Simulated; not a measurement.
# I2Na2O8, a composed functional: a self-consistent calculation at fixed positions

Program: an electronic-structure code (development build), plane waves with its own PAW datasets. The cell matches entry 2106357 of the Crystallography Open Database, at 1.045 times its volume per atom.

## Input

Lengths are in Å, energies in eV and positions fractional. Keys for the starting density, mixing and convergence are left out.

```yaml
crystal:
  lattice:
    - [-2.70773836, 2.70773836, 6.061336]
    - [2.70773836, -2.70773836, 6.061336]
    - [2.70773836, 2.70773836, -6.061336]
  atoms:
    - { symbol: I, position: [0.0, 0.0, 0.0] }
    - { symbol: I, position: [0.75, 0.25, 0.5] }
    - { symbol: Na, position: [0.5, 0.5, 0.0] }
    - { symbol: Na, position: [0.25, 0.75, 0.5] }
    - { symbol: O, position: [0.2307, 0.8465, 0.916] }
    - { symbol: O, position: [0.5965, 0.1805, 0.1158] }
    - { symbol: O, position: [0.9305, 0.3147, 0.084] }
    - { symbol: O, position: [0.0647, 0.4807, 0.8842] }
    - { symbol: O, position: [0.5193, 0.4035, 0.584] }
    - { symbol: O, position: [0.1535, 0.0695, 0.3842] }
    - { symbol: O, position: [0.8195, 0.9353, 0.416] }
    - { symbol: O, position: [0.6853, 0.7693, 0.6158] }
kpoints:
  mp_grid: { grid: [4, 4, 5], shift: [0.5, 0.5, 0.5] }
magnetization:
  spin_polarized: false
scf:
  occupations: { method: fermi_dirac, width: 0.0831 }
  lower_state_search: "off"
hamiltonian:
  pseudopotentials: { kind: paw }
  xc:
    exchange: { pbe: { weight: 1.0, kappa: 1.271, mu: 0.1935 } }
    correlation: lda
basis:
  ecutwfc: 420
```

## Result

- Free energy: -22685.0030 eV per cell, -1890.4169 eV per atom (its zero depends on the PAW datasets)
- Energy extrapolated to zero smearing: -22685.0030 eV per cell
- Valence electrons: 100
- k-points at the start of the run: 40
- Spin: not polarised

Electrons near each atom are the smooth valence density's integral over a sphere (radii in Å: I 1.40, Na 1.40, O 0.95). The spheres may overlap, only waves up to 11 Å⁻¹ are summed, and the values aren't ionic charges.

| Atom | Electrons |
|---|---|
| I 1 | 16.55 |
| I 2 | 16.55 |
| Na 3 | 8.19 |
| Na 4 | 8.19 |
| O 5 | 5.73 |
| O 6 | 5.73 |
| O 7 | 5.73 |
| O 8 | 5.73 |
| O 9 | 5.73 |
| O 10 | 5.73 |
| O 11 | 5.73 |
| O 12 | 5.73 |

Long-wave Fourier components of the smooth valence density, as its integral over the cell times exp(-iG·r), in electrons:

| h k l | d, Å | Re | Im |
|---|---|---|---|
| 1 0 -1 | 4.944 | 9.42 | -9.42 |
| 0 1 0 | 4.944 | 9.42 | -9.42 |
| 0 1 -1 | 4.944 | 9.42 | 9.42 |
| 1 0 0 | 4.944 | 9.42 | 9.42 |
| 2 1 -2 | 3.239 | 8.37 | 8.37 |
| 1 2 -2 | 3.239 | 8.37 | -8.37 |
| 1 2 -1 | 3.239 | 8.37 | 8.37 |
| 2 1 -1 | 3.239 | 8.37 | -8.37 |
| 2 0 -1 | 3.237 | 35.4 | 0.00 |
| 0 2 -1 | 3.237 | 35.4 | 0.00 |
| 1 1 -2 | 3.237 | 35.4 | 0.00 |
| 1 1 0 | 3.237 | 35.4 | 0.00 |
| 2 2 -2 | 3.031 | 17.4 | 0.00 |
| 1 -1 -1 | 2.708 | 9.23 | 0.00 |

This state isn't known to be the ground state.
